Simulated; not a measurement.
# Mg4Fe8O16, r2SCAN: a self-consistent calculation at fixed positions

Program: an electronic-structure code (development build), plane waves with its own PAW datasets. The cell is a slab in vacuum. It was generated, and needn't be a real material.

## Input

Lengths are in Å, energies in eV and positions fractional. Keys for the starting density, mixing and convergence are left out.

```yaml
crystal:
  lattice:
    - [8.463346, 0.0, 0.0]
    - [0.020334, 5.979573, 0.0]
    - [0.0, 0.0, 21.69896324]
  atoms:
    - { symbol: Mg, position: [0.138205, 0.152686, 0.39172379] }
    - { symbol: Mg, position: [0.62664, 0.623218, 0.53599094] }
    - { symbol: Mg, position: [0.373064, 0.621183, 0.39430779] }
    - { symbol: Mg, position: [0.882759, 0.122458, 0.536712] }
    - { symbol: Fe, position: [0.738987, 0.384932, 0.39522272] }
    - { symbol: Fe, position: [0.257212, 0.877276, 0.53786255] }
    - { symbol: Fe, position: [0.759105, 0.882847, 0.39661914] }
    - { symbol: Fe, position: [0.263916, 0.395994, 0.5325251] }
    - { symbol: Fe, position: [0.490842, 0.124734, 0.46683894] }
    - { symbol: Fe, position: [0.994575, 0.62304, 0.60617843] }
    - { symbol: Fe, position: [0.001512, 0.608046, 0.46291683] }
    - { symbol: Fe, position: [0.493523, 0.140129, 0.60605629] }
    - { symbol: O, position: [0.502314, 0.868233, 0.39536772] }
    - { symbol: O, position: [0.983576, 0.376118, 0.53539912] }
    - { symbol: O, position: [0.996689, 0.375932, 0.3950919] }
    - { symbol: O, position: [0.512169, 0.896592, 0.53883816] }
    - { symbol: O, position: [0.257139, 0.62164, 0.46591614] }
    - { symbol: O, position: [0.762148, 0.104956, 0.60524775] }
    - { symbol: O, position: [0.249396, 0.152278, 0.47011643] }
    - { symbol: O, position: [0.755336, 0.624483, 0.60782782] }
    - { symbol: O, position: [0.495436, 0.366151, 0.39541185] }
    - { symbol: O, position: [0.014625, 0.882981, 0.53286633] }
    - { symbol: O, position: [0.002325, 0.883488, 0.39881937] }
    - { symbol: O, position: [0.5041, 0.384469, 0.538374] }
    - { symbol: O, position: [0.753105, 0.143878, 0.46743943] }
    - { symbol: O, position: [0.253309, 0.657398, 0.60159042] }
    - { symbol: O, position: [0.744327, 0.625898, 0.46569864] }
    - { symbol: O, position: [0.262603, 0.116726, 0.60827622] }
kpoints:
  mp_grid: { grid: [2, 3, 1], shift: [0.0, 0.5, 0.0] }
magnetization:
  spin_polarized: false
scf:
  occupations: { method: fermi_dirac }
  lower_state_search: "off"
hamiltonian:
  pseudopotentials: { kind: paw }
  xc: r2scan
efield:
  axis: 3
  dipole_correction: true
basis:
  ecutwfc: 500
```

## Result

- Free energy: -52666.0328 eV per cell, -1880.9297 eV per atom (its zero depends on the PAW datasets)
- Energy extrapolated to zero smearing: -52665.3897 eV per cell
- Valence electrons: 264
- k-points at the start of the run: 4
- Spin: not polarised

Electrons near each atom are the smooth valence density's integral over a sphere (radii in Å: Mg 1.40, Fe 1.40, O 0.95). The spheres may overlap, only waves up to 11 Å⁻¹ are summed, and the values aren't ionic charges.

| Atom | Electrons |
|---|---|
| Mg 1 | 9.78 |
| Mg 2 | 10.67 |
| Mg 3 | 10.17 |
| Mg 4 | 11.07 |
| Fe 5 | 15.26 |
| Fe 6 | 15.70 |
| Fe 7 | 15.20 |
| Fe 8 | 15.63 |
| Fe 9 | 15.44 |
| Fe 10 | 15.08 |
| Fe 11 | 15.42 |
| Fe 12 | 15.30 |
| O 13 | 5.60 |
| O 14 | 5.64 |
| O 15 | 5.65 |
| O 16 | 5.63 |
| O 17 | 5.68 |
| O 18 | 5.46 |
| O 19 | 5.66 |
| O 20 | 5.47 |
| O 21 | 5.63 |
| O 22 | 5.63 |
| O 23 | 5.57 |
| O 24 | 5.68 |
| O 25 | 5.58 |
| O 26 | 5.52 |
| O 27 | 5.62 |
| O 28 | 5.50 |

Long-wave Fourier components of the smooth valence density, as the integral over the cell of the density times exp(-iG·r), in electrons:

| h k l | d, Å | Re | Im |
|---|---|---|---|
| 0 0 1 | 21.699 | -231 | -6.63 |
| 0 0 2 | 10.850 | 148 | 8.92 |
| 1 0 0 | 8.463 | -2.55 | -1.03 |
| 1 0 1 | 7.885 | 15.4 | 3.57 |
| 1 0 -1 | 7.885 | -10.6 | 4.40 |
| 0 0 3 | 7.233 | -48.0 | -4.75 |
| 1 0 2 | 6.673 | -23.5 | -10.3 |
| 1 0 -2 | 6.673 | 19.8 | -12.2 |
| 0 1 0 | 5.980 | -3.62 | -2.25 |
| 0 1 1 | 5.765 | 1.77 | 4.19 |
| 0 1 -1 | 5.765 | 4.97 | -0.29 |
| 1 0 3 | 5.498 | 24.8 | 17.4 |
| 1 0 -3 | 5.498 | -22.3 | 20.6 |
| 0 0 4 | 5.425 | -28.9 | -4.84 |

This state isn't known to be the ground state. Spin polarisation was switched off, and a magnetic state may lie much lower.
